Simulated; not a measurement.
# Ag, PBE: a self-consistent calculation at fixed positions

Program: an electronic-structure code (development build), plane waves with its own PAW datasets. The system is an isolated atom, molecule or cluster in a periodic box.

## Input

Lengths are in Å, energies in eV and positions fractional. Keys for the starting density, mixing and convergence are left out.

```yaml
crystal:
  lattice:
    - [8.48671, 0.0, 0.0]
    - [0.0, 8.48671, 0.0]
    - [0.0, 0.0, 8.48671]
  atoms:
    - { symbol: Ag, position: [0.5, 0.5, 0.5], spin: 1.0 }
kpoints:
  mp_grid: { grid: [1, 1, 1], shift: [0.0, 0.0, 0.0] }
magnetization:
  spin_polarized: true
scf:
  occupations: { method: fermi_dirac }
hamiltonian:
  pseudopotentials: { kind: paw }
  xc: pbe
basis:
  ecutwfc: 420
```

## Result

- Free energy: -7588.0525 eV per cell, -7588.0525 eV per atom (its zero depends on the PAW datasets)
- Energy extrapolated to zero smearing: -7588.0403 eV per cell
- Valence electrons: 19
- k-points at the start of the run: 1
- Spin: collinear
- Total spin moment of the cell: about 0.9 μB

Electrons near each atom are the smooth valence density's integral over a sphere (radii in Å: Ag 1.40). The spheres may overlap, only waves up to 11 Å⁻¹ are summed, and the values aren't ionic charges. The spin moments are the program's own, from other spheres that don't overlap.

| Atom | Electrons | Spin moment, μB |
|---|---|---|
| Ag 1 | 17.79 | 0.93 |

Long-wave Fourier components of the smooth valence density, as its integral over the cell times exp(-iG·r), in electrons:

| h k l | d, Å | Re | Im |
|---|---|---|---|
| 0 0 1 | 8.487 | -17.9 | 0.00 |
| 0 1 0 | 8.487 | -17.9 | 0.00 |
| 1 0 0 | 8.487 | -17.9 | 0.00 |
| 0 1 1 | 6.001 | 16.9 | 0.00 |
| 0 1 -1 | 6.001 | 16.9 | 0.00 |
| 1 0 1 | 6.001 | 16.9 | 0.00 |
| 1 0 -1 | 6.001 | 16.9 | 0.00 |
| 1 1 0 | 6.001 | 16.9 | 0.00 |
| 1 -1 0 | 6.001 | 16.9 | 0.00 |
| 1 1 1 | 4.900 | -16.1 | 0.00 |
| 1 1 -1 | 4.900 | -16.1 | 0.00 |
| 1 -1 1 | 4.900 | -16.1 | 0.00 |
| 1 -1 -1 | 4.900 | -16.1 | 0.00 |
| 0 0 2 | 4.243 | 15.3 | 0.00 |

This state isn't known to be the ground state.
